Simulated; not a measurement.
# CaBr2Ru2, r2SCAN: a self-consistent calculation at fixed positions

Program: an electronic-structure code (development build), plane waves with its own PAW datasets. The cell is a known structure type with other elements put in, at an estimated volume. It was generated, and needn't be a real material.

## Input

Lengths are in Å, energies in eV and positions fractional. Keys for the starting density, mixing and convergence are left out.

```yaml
crystal:
  lattice:
    - [0.0, 4.743831, 0.0]
    - [4.743831, 0.0, 0.0]
    - [2.371916, 2.371916, -5.477358]
  atoms:
    - { symbol: Ca, position: [0.0, 0.0, 0.0] }
    - { symbol: Br, position: [0.75, 0.25, 0.5] }
    - { symbol: Br, position: [0.25, 0.75, 0.5] }
    - { symbol: Ru, position: [0.379, 0.379, 0.242] }
    - { symbol: Ru, position: [0.621, 0.621, 0.758] }
kpoints:
  mp_grid: { grid: [4, 4, 4], shift: [0.0, 0.0, 0.0] }
magnetization:
  spin_polarized: false
scf:
  occupations: { method: gaussian, width: 0.0137 }
  lower_state_search: "off"
hamiltonian:
  pseudopotentials: { kind: paw }
  xc: r2scan
basis:
  ecutwfc: 500
```

## Result

- Free energy: -19186.3950 eV per cell, -3837.2790 eV per atom (its zero depends on the PAW datasets)
- Energy extrapolated to zero smearing: -19186.3941 eV per cell
- Valence electrons: 56
- k-points at the start of the run: 13
- Spin: not polarised

Electrons near each atom are the smooth valence density's integral over a sphere (radii in Å: Ca 1.40, Br 1.40, Ru 1.40). The spheres may overlap, only waves up to 11 Å⁻¹ are summed, and the values aren't ionic charges.

| Atom | Electrons |
|---|---|
| Ca 1 | 8.23 |
| Br 2 | 6.12 |
| Br 3 | 6.12 |
| Ru 4 | 14.81 |
| Ru 5 | 14.81 |

Long-wave Fourier components of the smooth valence density, as its integral over the cell times exp(-iG·r), in electrons:

| h k l | d, Å | Re | Im |
|---|---|---|---|
| 0 0 1 | 5.477 | -1.18 | 0.00 |
| 0 1 0 | 4.353 | -11.0 | 0.00 |
| 0 1 1 | 4.353 | -11.0 | 0.00 |
| 1 0 0 | 4.353 | -11.0 | 0.00 |
| 1 0 1 | 4.353 | -11.0 | 0.00 |
| 1 1 1 | 3.354 | 20.4 | 0.00 |
| 1 -1 0 | 3.354 | 20.4 | 0.00 |
| 0 1 2 | 2.894 | 17.5 | 0.00 |
| 0 1 -1 | 2.894 | 17.5 | 0.00 |
| 1 0 2 | 2.894 | 17.5 | 0.00 |
| 1 0 -1 | 2.894 | 17.5 | 0.00 |
| 1 1 2 | 2.861 | 11.4 | 0.00 |
| 1 1 0 | 2.861 | 11.4 | 0.00 |
| 1 -1 1 | 2.861 | 11.4 | 0.00 |

This state isn't known to be the ground state.
